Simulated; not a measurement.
# Cd4Tl2Ag2Be4, PBE: a self-consistent calculation at fixed positions

Program: an electronic-structure code (development build), plane waves with its own PAW datasets. The cell is a stack of two films. It was generated, and needn't be a real material.

## Input

Lengths are in Å, energies in eV and positions fractional. Keys for the starting density, mixing and convergence are left out.

```yaml
crystal:
  lattice:
    - [4.950014, -0.025748, -0.035385]
    - [2.497305, -4.289439, -0.032813]
    - [-0.087979, 0.043412, 12.158769]
  atoms:
    - { symbol: Cd, position: [0.89543, 0.33802, 0.067219] }
    - { symbol: Cd, position: [0.87406, 0.307454, 0.378643] }
    - { symbol: Cd, position: [0.208845, 0.670755, 0.090374] }
    - { symbol: Cd, position: [0.214426, 0.637886, 0.408777] }
    - { symbol: Tl, position: [0.534203, 0.989898, 0.240983] }
    - { symbol: Tl, position: [0.560673, 0.978177, 0.546] }
    - { symbol: Ag, position: [0.0718, 0.453547, 0.825009] }
    - { symbol: Ag, position: [0.438859, 0.773278, 0.904043] }
    - { symbol: Be, position: [0.562167, 0.962473, 0.709331] }
    - { symbol: Be, position: [0.745662, 0.122507, 0.869474] }
    - { symbol: Be, position: [0.070449, 0.973602, 0.712357] }
    - { symbol: Be, position: [0.577957, 0.46354, 0.710744] }
kpoints:
  mp_grid: { grid: [4, 4, 2], shift: [0.5, 0.0, 0.0] }
magnetization:
  spin_polarized: false
scf:
  occupations: { method: fermi_dirac, width: 0.0214 }
  lower_state_search: "off"
hamiltonian:
  pseudopotentials: { kind: paw }
  xc: pbe
basis:
  ecutwfc: 420
```

## Result

- Free energy: -71453.2644 eV per cell, -5954.4387 eV per atom (its zero depends on the PAW datasets)
- Energy extrapolated to zero smearing: -71453.2613 eV per cell
- Valence electrons: 152
- k-points at the start of the run: 16
- Spin: not polarised

Electrons near each atom are the smooth valence density's integral over a sphere (radii in Å: Cd 1.40, Tl 1.40, Ag 1.40, Be 1.31). The spheres may overlap, only waves up to 11 Å⁻¹ are summed, and the values aren't ionic charges.

| Atom | Electrons |
|---|---|
| Cd 1 | 18.71 |
| Cd 2 | 18.70 |
| Cd 3 | 18.73 |
| Cd 4 | 18.69 |
| Tl 5 | 11.22 |
| Tl 6 | 11.41 |
| Ag 7 | 17.96 |
| Ag 8 | 18.03 |
| Be 9 | 2.24 |
| Be 10 | 1.45 |
| Be 11 | 1.53 |
| Be 12 | 1.53 |

Long-wave Fourier components of the smooth valence density, as its integral over the cell times exp(-iG·r), in electrons:

| h k l | d, Å | Re | Im |
|---|---|---|---|
| 0 0 1 | 12.158 | 16.0 | -17.5 |
| 0 0 2 | 6.079 | 17.9 | 26.4 |
| 1 1 0 | 4.303 | 1.78 | -15.2 |
| 0 1 0 | 4.276 | -24.6 | 9.72 |
| 1 0 0 | 4.265 | 12.8 | -15.5 |
| 1 1 -1 | 4.077 | -0.28 | 2.26 |
| 0 0 3 | 4.053 | -8.98 | -32.2 |
| 0 1 -1 | 4.043 | -8.03 | 8.22 |
| 1 1 1 | 4.036 | 5.76 | -37.8 |
| 1 0 -1 | 4.035 | 2.19 | -2.10 |
| 0 1 1 | 4.025 | -19.5 | 9.02 |
| 1 0 1 | 4.013 | 10.1 | -16.6 |
| 1 1 -2 | 3.539 | 7.21 | -7.52 |
| 0 1 -2 | 3.509 | -3.33 | 24.5 |

This state isn't known to be the ground state.
